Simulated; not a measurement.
# YSi2, BLYP: a self-consistent calculation at fixed positions

Program: an electronic-structure code (development build), plane waves with its own PAW datasets. The cell matches entry 4344493 of the Crystallography Open Database, at 0.972 times its volume per atom.

## Input

Lengths are in Å, energies in eV and positions fractional. Keys for the starting density, mixing and convergence are left out.

```yaml
crystal:
  lattice:
    - [3.794334, 0.0, 0.0]
    - [-1.897167, 3.285992, 0.0]
    - [0.0, 0.0, 4.101447]
  atoms:
    - { symbol: "Y", position: [0.0, 0.0, 0.0] }
    - { symbol: Si, position: [0.3333, 0.6667, 0.5] }
    - { symbol: Si, position: [0.6666, 0.3333, 0.5] }
kpoints:
  mp_grid: { grid: [6, 6, 5], shift: [0.0, 0.0, 0.0] }
magnetization:
  spin_polarized: false
scf:
  occupations: { method: tetrahedron }
  lower_state_search: "off"
hamiltonian:
  pseudopotentials: { kind: paw }
  xc: blyp
basis:
  ecutwfc: 420
```

## Result

- Free energy: -5140.4967 eV per cell, -1713.4989 eV per atom (its zero depends on the PAW datasets)
- Valence electrons: 19
- k-points at the start of the run: 39
- Spin: not polarised

Electrons near each atom are the smooth valence density's integral over a sphere (radii in Å: Y 1.40, Si 1.40). The spheres may overlap, only waves up to 11 Å⁻¹ are summed, and the values aren't ionic charges.

| Atom | Electrons |
|---|---|
| Y 1 | 9.07 |
| Si 2 | 4.08 |
| Si 3 | 4.08 |

Long-wave Fourier components of the smooth valence density, as its integral over the cell times exp(-iG·r), in electrons:

| h k l | d, Å | Re | Im |
|---|---|---|---|
| 0 0 1 | 4.101 | 2.94 | 0.00 |
| 0 1 0 | 3.286 | 4.39 | 0.00 |
| 1 0 0 | 3.286 | 4.39 | 0.00 |
| 1 -1 0 | 3.286 | 4.39 | 0.00 |
| 0 1 1 | 2.564 | 4.96 | 0.00 |
| 0 1 -1 | 2.564 | 4.96 | 0.00 |
| 1 0 1 | 2.564 | 4.96 | 0.00 |
| 1 0 -1 | 2.564 | 4.96 | 0.00 |
| 1 -1 1 | 2.564 | 4.96 | 0.00 |
| 1 -1 -1 | 2.564 | 4.96 | 0.00 |
| 0 0 2 | 2.051 | 3.13 | 0.00 |
| 1 1 0 | 1.897 | 2.44 | 0.00 |
| 1 -2 0 | 1.897 | 2.44 | 0.00 |
| 2 -1 0 | 1.897 | 2.44 | 0.00 |

This state isn't known to be the ground state.
